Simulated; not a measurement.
# Bi2PrBrO4, PBE: a self-consistent calculation at fixed positions

Program: an electronic-structure code (development build), plane waves with its own PAW datasets. The cell is strained, with displaced atoms. It was generated, and needn't be a real material.

## Input

Lengths are in Å, energies in eV and positions fractional. Keys for the starting density, mixing and convergence are left out.

```yaml
crystal:
  lattice:
    - [4.031642, -0.060503, -0.034897]
    - [-0.060503, 4.086299, -0.060948]
    - [-0.081812, -0.142885, 9.248217]
  atoms:
    - { symbol: Bi, position: [0.442952, 0.467799, 0.724772] }
    - { symbol: Bi, position: [0.521031, 0.459881, 0.270485] }
    - { symbol: Pr, position: [0.95065, 0.002939, 9.9e-05] }
    - { symbol: Br, position: [0.950307, 0.959076, 0.503407] }
    - { symbol: O, position: [0.460929, 0.043044, 0.861977] }
    - { symbol: O, position: [0.952209, 0.399524, 0.81835] }
    - { symbol: O, position: [0.497633, 0.99235, 0.171182] }
    - { symbol: O, position: [0.015808, 0.525669, 0.168462] }
kpoints:
  mp_grid: { grid: [5, 5, 2], shift: [0.5, 0.5, 0.0] }
magnetization:
  spin_polarized: false
scf:
  occupations: { method: fermi_dirac }
  lower_state_search: "off"
hamiltonian:
  pseudopotentials: { kind: paw }
  xc: pbe
basis:
  ecutwfc: 420
```

## Result

- Free energy: -36784.2915 eV per cell, -4598.0364 eV per atom (its zero depends on the PAW datasets)
- Energy extrapolated to zero smearing: -36784.0435 eV per cell
- Valence electrons: 74
- k-points at the start of the run: 26
- Spin: not polarised

Electrons near each atom are the smooth valence density's integral over a sphere (radii in Å: Bi 1.40, Pr 1.40, Br 1.40, O 0.95). The spheres may overlap, only waves up to 11 Å⁻¹ are summed, and the values aren't ionic charges.

| Atom | Electrons |
|---|---|
| Bi 1 | 12.69 |
| Bi 2 | 12.76 |
| Pr 3 | 10.37 |
| Br 4 | 6.05 |
| O 5 | 5.65 |
| O 6 | 5.66 |
| O 7 | 5.67 |
| O 8 | 5.64 |

Long-wave Fourier components of the smooth valence density, as its integral over the cell times exp(-iG·r), in electrons:

| h k l | d, Å | Re | Im |
|---|---|---|---|
| 0 0 1 | 9.244 | 13.1 | -0.42 |
| 0 0 2 | 4.622 | -17.5 | -0.56 |
| 0 1 0 | 4.083 | -6.59 | -6.94 |
| 1 0 0 | 4.030 | -7.78 | 1.22 |
| 0 1 -1 | 3.778 | 3.42 | -2.12 |
| 1 0 -1 | 3.719 | 1.15 | -0.47 |
| 0 1 1 | 3.693 | 11.7 | -2.28 |
| 1 0 1 | 3.670 | 8.16 | 2.24 |
| 0 1 -2 | 3.108 | 21.4 | 3.66 |
| 0 0 3 | 3.081 | -7.98 | 2.13 |
| 1 0 -2 | 3.065 | 22.6 | 4.87 |
| 0 1 2 | 3.015 | 28.8 | 7.30 |
| 1 0 2 | 3.010 | 19.2 | 2.82 |
| 1 -1 0 | 2.913 | 5.37 | -0.61 |

This state isn't known to be the ground state.
